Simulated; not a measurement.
# TlGe, HSE06 with spin-orbit coupling: a self-consistent calculation at fixed positions

Program: an electronic-structure code (development build), plane waves with its own PAW datasets. The cell is a known structure type with other elements put in, at an estimated volume. It was generated, and needn't be a real material.

## Input

Lengths are in Å, energies in eV and positions fractional. Keys for the starting density, mixing and convergence are left out.

```yaml
crystal:
  lattice:
    - [3.578035, 0.0, 0.0]
    - [0.0, 3.578035, 0.0]
    - [0.0, 0.0, 3.578035]
  atoms:
    - { symbol: Tl, position: [0.0, 0.0, 0.0] }
    - { symbol: Ge, position: [0.5, 0.5, 0.5] }
kpoints:
  mp_grid: { grid: [3, 3, 3], shift: [0, 0, 0] }
magnetization:
  noncollinear: true
  spin_orbit: true
scf:
  occupations: { method: fermi_dirac, width: 0.0238 }
hamiltonian:
  pseudopotentials: { kind: paw_fr }
  xc: hse06
basis:
  ecutwfc: 420
```

## Result

The hybrid ran on the mesh above. Its free energy and density were then corrected to a 5×5×5 mesh, by adding the change that a PBE run showed between the two meshes.

- Free energy: -15751.2955 eV per cell, -7875.6477 eV per atom (its zero depends on the PAW datasets)
- Valence electrons: 27
- k-points at the start of the run: 4
- Spin: spinor wavefunctions, with every site's spin moment under 0.01 μB

Electrons near each atom are the smooth valence density's integral over a sphere (radii in Å: Tl 1.40, Ge 1.40). The spheres may overlap, only waves up to 11 Å⁻¹ are summed, and the values aren't ionic charges.

| Atom | Electrons |
|---|---|
| Tl 1 | 11.39 |
| Ge 2 | 12.56 |

Long-wave Fourier components of the smooth valence density, as its integral over the cell times exp(-iG·r), in electrons:

| h k l | d, Å | Re | Im |
|---|---|---|---|
| 0 0 1 | 3.578 | -2.35 | 0.00 |
| 0 1 0 | 3.578 | -2.35 | 0.00 |
| 1 0 0 | 3.578 | -2.35 | 0.00 |
| 0 1 1 | 2.530 | 14.2 | 0.00 |
| 0 1 -1 | 2.530 | 14.2 | 0.00 |
| 1 0 1 | 2.530 | 14.2 | 0.00 |
| 1 0 -1 | 2.530 | 14.2 | 0.00 |
| 1 1 0 | 2.530 | 14.2 | 0.00 |
| 1 -1 0 | 2.530 | 14.2 | 0.00 |
| 1 1 1 | 2.066 | -3.41 | 0.00 |
| 1 1 -1 | 2.066 | -3.41 | 0.00 |
| 1 -1 1 | 2.066 | -3.41 | 0.00 |
| 1 -1 -1 | 2.066 | -3.41 | 0.00 |
| 0 0 2 | 1.789 | 9.67 | 0.00 |

A later search on this cell and these settings reached a state 23 meV per atom lower, so the state above isn't the ground state.
